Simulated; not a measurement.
# Bi2Sn2O8, r2SCAN with spin-orbit coupling: a self-consistent calculation at fixed positions

Program: an electronic-structure code (development build), plane waves with its own PAW datasets. The cell is a known structure type with other elements put in, at an estimated volume. It was generated, and needn't be a real material.

## Input

Lengths are in Å, energies in eV and positions fractional. Keys for the starting density, mixing and convergence are left out.

```yaml
crystal:
  lattice:
    - [5.080308, 0.0, 0.0]
    - [0.0, 7.349789, 0.0]
    - [-0.538065, 0.0, 4.873722]
  atoms:
    - { symbol: Bi, position: [0.144, 0.0, 0.175] }
    - { symbol: Bi, position: [0.856, 0.5, 0.825] }
    - { symbol: Sn, position: [0.31, 0.5, 0.325] }
    - { symbol: Sn, position: [0.69, 0.0, 0.675] }
    - { symbol: O, position: [0.22, 0.332, 0.125] }
    - { symbol: O, position: [0.78, 0.832, 0.875] }
    - { symbol: O, position: [0.108, 0.668, 0.257] }
    - { symbol: O, position: [0.892, 0.168, 0.743] }
    - { symbol: O, position: [0.607, 0.561, 0.278] }
    - { symbol: O, position: [0.393, 0.061, 0.722] }
    - { symbol: O, position: [0.3, 0.439, 0.64] }
    - { symbol: O, position: [0.7, 0.939, 0.36] }
kpoints:
  mp_grid: { grid: [4, 3, 4], shift: [0.5, 0.0, 0.0] }
magnetization:
  noncollinear: true
  spin_orbit: true
scf:
  occupations: { method: fermi_dirac }
hamiltonian:
  pseudopotentials: { kind: paw_fr }
  xc: r2scan
basis:
  ecutwfc: 500
```

## Result

- Free energy: -41326.6748 eV per cell, -3443.8896 eV per atom (its zero depends on the PAW datasets)
- Energy extrapolated to zero smearing: -41326.5172 eV per cell
- Valence electrons: 106
- k-points at the start of the run: 16
- Spin: spinor wavefunctions, with every site's spin moment under 0.01 μB

Electrons near each atom are the smooth valence density's integral over a sphere (radii in Å: Bi 1.40, Sn 1.40, O 0.95). The spheres may overlap, only waves up to 11 Å⁻¹ are summed, and the values aren't ionic charges.

| Atom | Electrons |
|---|---|
| Bi 1 | 12.38 |
| Bi 2 | 12.38 |
| Sn 3 | 16.79 |
| Sn 4 | 16.79 |
| O 5 | 5.96 |
| O 6 | 5.96 |
| O 7 | 5.95 |
| O 8 | 5.95 |
| O 9 | 5.90 |
| O 10 | 5.90 |
| O 11 | 5.91 |
| O 12 | 5.91 |

Long-wave Fourier components of the smooth valence density, as its integral over the cell times exp(-iG·r), in electrons:

| h k l | d, Å | Re | Im |
|---|---|---|---|
| 1 0 0 | 5.050 | 4.49 | 0.00 |
| 0 0 1 | 4.874 | -1.33 | 0.00 |
| 1 1 0 | 4.162 | -9.65 | 14.2 |
| 1 -1 0 | 4.162 | 9.65 | 14.2 |
| 0 1 1 | 4.062 | 9.72 | 10.7 |
| 0 1 -1 | 4.062 | -9.72 | -10.7 |
| 1 0 -1 | 3.716 | 41.1 | 0.00 |
| 0 2 0 | 3.675 | 41.3 | -0.04 |
| 1 0 1 | 3.329 | -14.4 | 0.00 |
| 1 1 -1 | 3.317 | -5.26 | 0.83 |
| 1 -1 -1 | 3.317 | 5.26 | 0.83 |
| 1 1 1 | 3.032 | -1.63 | -28.1 |
| 1 -1 1 | 3.032 | 1.63 | -28.1 |
| 1 2 0 | 2.971 | -8.05 | -1.62 |

A later search on this cell and these settings reached a lower state, so the state above isn't the ground state.
